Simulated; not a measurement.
# GdB2Co2, a composed functional: a self-consistent calculation at fixed positions

Program: an electronic-structure code (development build), plane waves with its own PAW datasets. The cell matches entry 1510993 of the Crystallography Open Database, at 1.036 times its volume per atom.

## Input

Lengths are in Å, energies in eV and positions fractional. Keys for the starting density, mixing and convergence are left out.

```yaml
crystal:
  lattice:
    - [-1.80762163, 1.80762163, 4.8263953]
    - [1.80762163, -1.80762163, 4.8263953]
    - [1.80762163, 1.80762163, -4.8263953]
  atoms:
    - { symbol: Gd, position: [0.0, 0.0, 0.0] }
    - { symbol: B, position: [0.375, 0.375, 0.0] }
    - { symbol: B, position: [0.625, 0.625, 0.0] }
    - { symbol: Co, position: [0.75, 0.25, 0.5] }
    - { symbol: Co, position: [0.25, 0.75, 0.5] }
kpoints:
  mp_grid: { grid: [5, 5, 7], shift: [0.0, 0.0, 0.5] }
magnetization:
  spin_polarized: false
scf:
  occupations: { method: methfessel_paxton, width: 0.0381 }
  lower_state_search: "off"
hamiltonian:
  pseudopotentials: { kind: paw }
  xc: { exchange: rpw86, correlation: pbe }
basis:
  ecutwfc: 420
```

## Result

- Free energy: -20012.2433 eV per cell, -4002.4487 eV per atom (its zero depends on the PAW datasets)
- Energy extrapolated to zero smearing: -20012.2435 eV per cell
- Valence electrons: 58
- k-points at the start of the run: 54
- Spin: not polarised

Electrons near each atom are the smooth valence density's integral over a sphere (radii in Å: Gd 1.40, B 1.15, Co 1.39). The spheres may overlap, only waves up to 11 Å⁻¹ are summed, and the values aren't ionic charges.

| Atom | Electrons |
|---|---|
| Gd 1 | 15.95 |
| B 2 | 2.71 |
| B 3 | 2.71 |
| Co 4 | 17.07 |
| Co 5 | 17.07 |

Long-wave Fourier components of the smooth valence density, as its integral over the cell times exp(-iG·r), in electrons:

| h k l | d, Å | Re | Im |
|---|---|---|---|
| 1 1 -1 | 4.826 | -15.8 | 0.00 |
| 0 1 0 | 3.386 | 9.26 | 0.00 |
| 0 1 -1 | 3.386 | 9.26 | 0.00 |
| 1 0 0 | 3.386 | 9.26 | 0.00 |
| 1 0 -1 | 3.386 | 9.26 | 0.00 |
| 0 0 1 | 2.556 | -11.9 | 0.00 |
| 1 -1 0 | 2.556 | -11.9 | 0.00 |
| 2 2 -2 | 2.413 | 28.6 | 0.00 |
| 1 2 -2 | 2.404 | 9.65 | 0.00 |
| 1 2 -1 | 2.404 | 9.65 | 0.00 |
| 2 1 -2 | 2.404 | 9.65 | 0.00 |
| 2 1 -1 | 2.404 | 9.65 | 0.00 |
| 0 2 -1 | 2.259 | 28.8 | 0.00 |
| 1 1 0 | 2.259 | 28.8 | 0.00 |

A later search on this cell and these settings reached a state 4.7 meV per atom lower, so the state above isn't the ground state.
